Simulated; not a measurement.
# Fe2Zr6, LDA: a self-consistent calculation at fixed positions

Program: an electronic-structure code (development build), plane waves with its own PAW datasets. The cell is disordered. It was generated, and needn't be a real material.

## Input

Lengths are in Å, energies in eV and positions fractional. Keys for the starting density, mixing and convergence are left out.

```yaml
crystal:
  lattice:
    - [4.647989, -3.705833, 0.4358]
    - [5.698517, 2.658503, 0.455942]
    - [-0.254728, 0.870073, 5.436113]
  atoms:
    - { symbol: Fe, position: [0.843855, 0.411973, 0.237619] }
    - { symbol: Fe, position: [0.404488, 0.102157, 0.447328] }
    - { symbol: Zr, position: [0.535879, 0.518272, 0.7463] }
    - { symbol: Zr, position: [0.016799, 0.921044, 0.590675] }
    - { symbol: Zr, position: [0.213359, 0.552714, 0.190301] }
    - { symbol: Zr, position: [0.069774, 0.426886, 0.709363] }
    - { symbol: Zr, position: [0.337105, 0.945683, 0.01471] }
    - { symbol: Zr, position: [0.780161, 0.045427, 0.069753] }
kpoints:
  mp_grid: { grid: [4, 3, 4], shift: [0.5, 0.5, 0.0] }
magnetization:
  spin_polarized: false
scf:
  occupations: { method: fermi_dirac, width: 0.0138 }
  lower_state_search: "off"
hamiltonian:
  pseudopotentials: { kind: paw }
  xc: lda
basis:
  ecutwfc: 420
```

## Result

- Free energy: -33299.4055 eV per cell, -4162.4257 eV per atom (its zero depends on the PAW datasets)
- Energy extrapolated to zero smearing: -33299.4017 eV per cell
- Valence electrons: 104
- k-points at the start of the run: 24
- Spin: not polarised

Electrons near each atom are the smooth valence density's integral over a sphere (radii in Å: Fe 1.40, Zr 1.40). The spheres may overlap, only waves up to 11 Å⁻¹ are summed, and the values aren't ionic charges.

| Atom | Electrons |
|---|---|
| Fe 1 | 15.38 |
| Fe 2 | 15.38 |
| Zr 3 | 10.03 |
| Zr 4 | 10.04 |
| Zr 5 | 10.08 |
| Zr 6 | 10.11 |
| Zr 7 | 10.09 |
| Zr 8 | 10.10 |

Long-wave Fourier components of the smooth valence density, as its integral over the cell times exp(-iG·r), in electrons:

| h k l | d, Å | Re | Im |
|---|---|---|---|
| 0 1 0 | 5.582 | -1.24 | -11.2 |
| 0 0 1 | 5.447 | -1.60 | -9.01 |
| 1 0 0 | 5.292 | 3.85 | -7.02 |
| 1 1 0 | 5.208 | -3.40 | -4.98 |
| 0 1 1 | 4.201 | -10.6 | 6.01 |
| 1 0 -1 | 4.042 | -5.47 | 9.19 |
| 1 1 1 | 3.790 | 7.49 | 3.84 |
| 1 1 -1 | 3.740 | 12.5 | -8.52 |
| 0 1 -1 | 3.653 | 3.72 | 5.75 |
| 1 0 1 | 3.590 | 6.95 | 4.39 |
| 1 -1 0 | 3.182 | -16.0 | -7.83 |
| 1 2 0 | 3.128 | -8.50 | 20.7 |
| 2 1 0 | 2.974 | 11.3 | 14.7 |
| 1 -1 -1 | 2.947 | -3.08 | -5.02 |

This state isn't known to be the ground state.
